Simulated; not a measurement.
# LuSn3, a composed functional: a self-consistent calculation at fixed positions

Program: an electronic-structure code (development build), plane waves with its own PAW datasets. The cell is a known structure type with other elements put in, at an estimated volume. It was generated, and needn't be a real material.

## Input

Lengths are in Å, energies in eV and positions fractional. Keys for the starting density, mixing and convergence are left out.

```yaml
crystal:
  lattice:
    - [4.640256, 0.0, 0.0]
    - [0.0, 4.640256, 0.0]
    - [0.0, 0.0, 4.640256]
  atoms:
    - { symbol: Lu, position: [0.0, 0.0, 0.0] }
    - { symbol: Sn, position: [0.0, 0.5, 0.5] }
    - { symbol: Sn, position: [0.5, 0.0, 0.5] }
    - { symbol: Sn, position: [0.5, 0.5, 0.0] }
kpoints:
  mp_grid: { grid: [4, 4, 4], shift: [0.5, 0.5, 0.5] }
magnetization:
  spin_polarized: false
scf:
  occupations: { method: methfessel_paxton, width: 0.0222 }
  lower_state_search: "off"
hamiltonian:
  pseudopotentials: { kind: paw }
  xc: { exchange: rpw86, correlation: pbe }
basis:
  ecutwfc: 420
```

## Result

- Free energy: -33023.9611 eV per cell, -8255.9903 eV per atom (its zero depends on the PAW datasets)
- Energy extrapolated to zero smearing: -33023.9611 eV per cell
- Valence electrons: 67
- k-points at the start of the run: 4
- Spin: not polarised

Electrons near each atom are the smooth valence density's integral over a sphere (radii in Å: Lu 1.40, Sn 1.40). The spheres may overlap, only waves up to 11 Å⁻¹ are summed, and the values aren't ionic charges.

| Atom | Electrons |
|---|---|
| Lu 1 | 22.83 |
| Sn 2 | 12.28 |
| Sn 3 | 12.28 |
| Sn 4 | 12.28 |

Long-wave Fourier components of the smooth valence density, as its integral over the cell times exp(-iG·r), in electrons:

| h k l | d, Å | Re | Im |
|---|---|---|---|
| 0 0 1 | 4.640 | 9.96 | 0.00 |
| 0 1 0 | 4.640 | 9.96 | 0.00 |
| 1 0 0 | 4.640 | 9.96 | 0.00 |
| 0 1 1 | 3.281 | 9.15 | 0.00 |
| 0 1 -1 | 3.281 | 9.15 | 0.00 |
| 1 0 1 | 3.281 | 9.15 | 0.00 |
| 1 0 -1 | 3.281 | 9.15 | 0.00 |
| 1 1 0 | 3.281 | 9.15 | 0.00 |
| 1 -1 0 | 3.281 | 9.15 | 0.00 |
| 1 1 1 | 2.679 | 37.9 | 0.00 |
| 1 1 -1 | 2.679 | 37.9 | 0.00 |
| 1 -1 1 | 2.679 | 37.9 | 0.00 |
| 1 -1 -1 | 2.679 | 37.9 | 0.00 |
| 0 0 2 | 2.320 | 33.1 | 0.00 |

This state isn't known to be the ground state.
